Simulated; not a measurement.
# Fe2PrGe2, r2SCAN: a self-consistent calculation at fixed positions

Program: an electronic-structure code (development build), plane waves with its own PAW datasets. The cell is strained, with displaced atoms. It was generated, and needn't be a real material.

## Input

Lengths are in Å, energies in eV and positions fractional. Keys for the starting density, mixing and convergence are left out.

```yaml
crystal:
  lattice:
    - [0.057195, 3.826294, 0.01803]
    - [3.900258, 0.057195, -0.088686]
    - [2.093986, 1.918312, -5.450739]
  atoms:
    - { symbol: Fe, position: [0.750048, 0.257724, 0.49458] }
    - { symbol: Fe, position: [0.27134, 0.776269, 0.485741] }
    - { symbol: Pr, position: [0.01065, 0.074643, 0.978461] }
    - { symbol: Ge, position: [0.381587, 0.37091, 0.232989] }
    - { symbol: Ge, position: [0.63828, 0.581413, 0.755193] }
kpoints:
  mp_grid: { grid: [5, 5, 4], shift: [0.0, 0.0, 0.5] }
magnetization:
  spin_polarized: false
scf:
  occupations: { method: fermi_dirac }
  lower_state_search: standard
hamiltonian:
  pseudopotentials: { kind: paw }
  xc: r2scan
basis:
  ecutwfc: 500
```

## Result

- Free energy: -24525.0055 eV per cell, -4905.0011 eV per atom (its zero depends on the PAW datasets)
- Energy extrapolated to zero smearing: -24524.7917 eV per cell
- Valence electrons: 73
- k-points at the start of the run: 50
- Spin: not polarised

Electrons near each atom are the smooth valence density's integral over a sphere (radii in Å: Fe 1.40, Pr 1.40, Ge 1.40). The spheres may overlap, only waves up to 11 Å⁻¹ are summed, and the values aren't ionic charges.

| Atom | Electrons |
|---|---|
| Fe 1 | 15.91 |
| Fe 2 | 15.96 |
| Pr 3 | 10.54 |
| Ge 4 | 13.49 |
| Ge 5 | 13.53 |

Long-wave Fourier components of the smooth valence density, as the integral over the cell of the density times exp(-iG·r), in electrons:

| h k l | d, Å | Re | Im |
|---|---|---|---|
| 0 0 1 | 5.411 | -17.3 | -0.39 |
| 0 1 1 | 3.719 | -8.11 | -5.12 |
| 1 0 0 | 3.618 | -9.41 | 0.58 |
| 0 1 0 | 3.615 | -8.94 | -5.94 |
| 1 0 1 | 3.595 | -8.39 | 0.91 |
| 1 1 1 | 2.771 | 1.21 | 2.85 |
| 0 1 2 | 2.707 | 17.1 | 1.85 |
| 0 0 2 | 2.706 | 7.65 | 2.57 |
| 1 -1 0 | 2.690 | 0.37 | -2.85 |
| 1 0 -1 | 2.638 | 18.4 | -2.34 |
| 1 0 2 | 2.611 | 14.5 | 1.00 |
| 0 1 -1 | 2.591 | 11.6 | -1.07 |
| 1 1 2 | 2.491 | 24.7 | -1.98 |
| 1 -1 -1 | 2.445 | 22.4 | 0.90 |

This state isn't known to be the ground state. Spin polarisation was switched off, and a magnetic state may lie much lower.
